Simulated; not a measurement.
# Yb2HF6Li, PBE: a self-consistent calculation at fixed positions

Program: an electronic-structure code (development build), plane waves with its own PAW datasets. The cell is a known structure type with other elements put in, at an estimated volume. It was generated, and needn't be a real material.

## Input

Lengths are in Å, energies in eV and positions fractional. Keys for the starting density, mixing and convergence are left out.

```yaml
crystal:
  lattice:
    - [0.0, 3.83579394, 3.83579394]
    - [3.83579394, 0.0, 3.83579394]
    - [3.83579394, 3.83579394, 0.0]
  atoms:
    - { symbol: Yb, position: [0.25, 0.25, 0.25] }
    - { symbol: Yb, position: [0.75, 0.75, 0.75] }
    - { symbol: H, position: [0.0, 0.0, 0.0] }
    - { symbol: F, position: [0.7769, 0.2231, 0.2231] }
    - { symbol: F, position: [0.2231, 0.7769, 0.2231] }
    - { symbol: F, position: [0.2231, 0.7769, 0.7769] }
    - { symbol: F, position: [0.7769, 0.2231, 0.7769] }
    - { symbol: F, position: [0.2231, 0.2231, 0.7769] }
    - { symbol: F, position: [0.7769, 0.7769, 0.2231] }
    - { symbol: Li, position: [0.5, 0.5, 0.5] }
kpoints:
  mp_grid: { grid: [4, 4, 4], shift: [0.0, 0.0, 0.0] }
magnetization:
  spin_polarized: true
scf:
  occupations: { method: fermi_dirac }
hamiltonian:
  pseudopotentials: { kind: paw }
  xc: pbe
basis:
  ecutwfc: 420
```

## Result

- Free energy: -32670.3517 eV per cell, -3267.0352 eV per atom (its zero depends on the PAW datasets)
- Energy extrapolated to zero smearing: -32670.3245 eV per cell
- Valence electrons: 94
- k-points at the start of the run: 8
- Spin: collinear, with every site's spin moment under 0.01 μB

Electrons near each atom are the smooth valence density's integral over a sphere (radii in Å: Yb 1.40, H 0.66, F 0.96, Li 1.40). The spheres may overlap, only waves up to 11 Å⁻¹ are summed, and the values aren't ionic charges.

| Atom | Electrons |
|---|---|
| Yb 1 | 21.93 |
| Yb 2 | 21.93 |
| H 3 | 0.34 |
| F 4 | 6.69 |
| F 5 | 6.69 |
| F 6 | 6.69 |
| F 7 | 6.69 |
| F 8 | 6.69 |
| F 9 | 6.69 |
| Li 10 | 3.11 |

Long-wave Fourier components of the smooth valence density, as its integral over the cell times exp(-iG·r), in electrons:

| h k l | d, Å | Re | Im |
|---|---|---|---|
| 0 0 1 | 4.429 | 4.78 | 0.00 |
| 0 1 0 | 4.429 | 4.78 | 0.00 |
| 1 0 0 | 4.429 | 4.78 | 0.00 |
| 1 1 1 | 4.429 | 4.78 | 0.00 |
| 0 1 1 | 3.836 | -21.7 | 0.00 |
| 1 0 1 | 3.836 | -21.7 | 0.00 |
| 1 1 0 | 3.836 | -21.7 | 0.00 |
| 1 2 1 | 2.712 | 24.0 | 0.00 |
| 2 1 1 | 2.712 | 24.0 | 0.00 |
| 0 1 -1 | 2.712 | 24.0 | 0.00 |
| 1 0 -1 | 2.712 | 24.0 | 0.00 |
| 1 1 2 | 2.712 | 24.0 | 0.00 |
| 1 -1 0 | 2.712 | 24.0 | 0.00 |
| 0 1 2 | 2.313 | -2.72 | 0.00 |

This state isn't known to be the ground state.
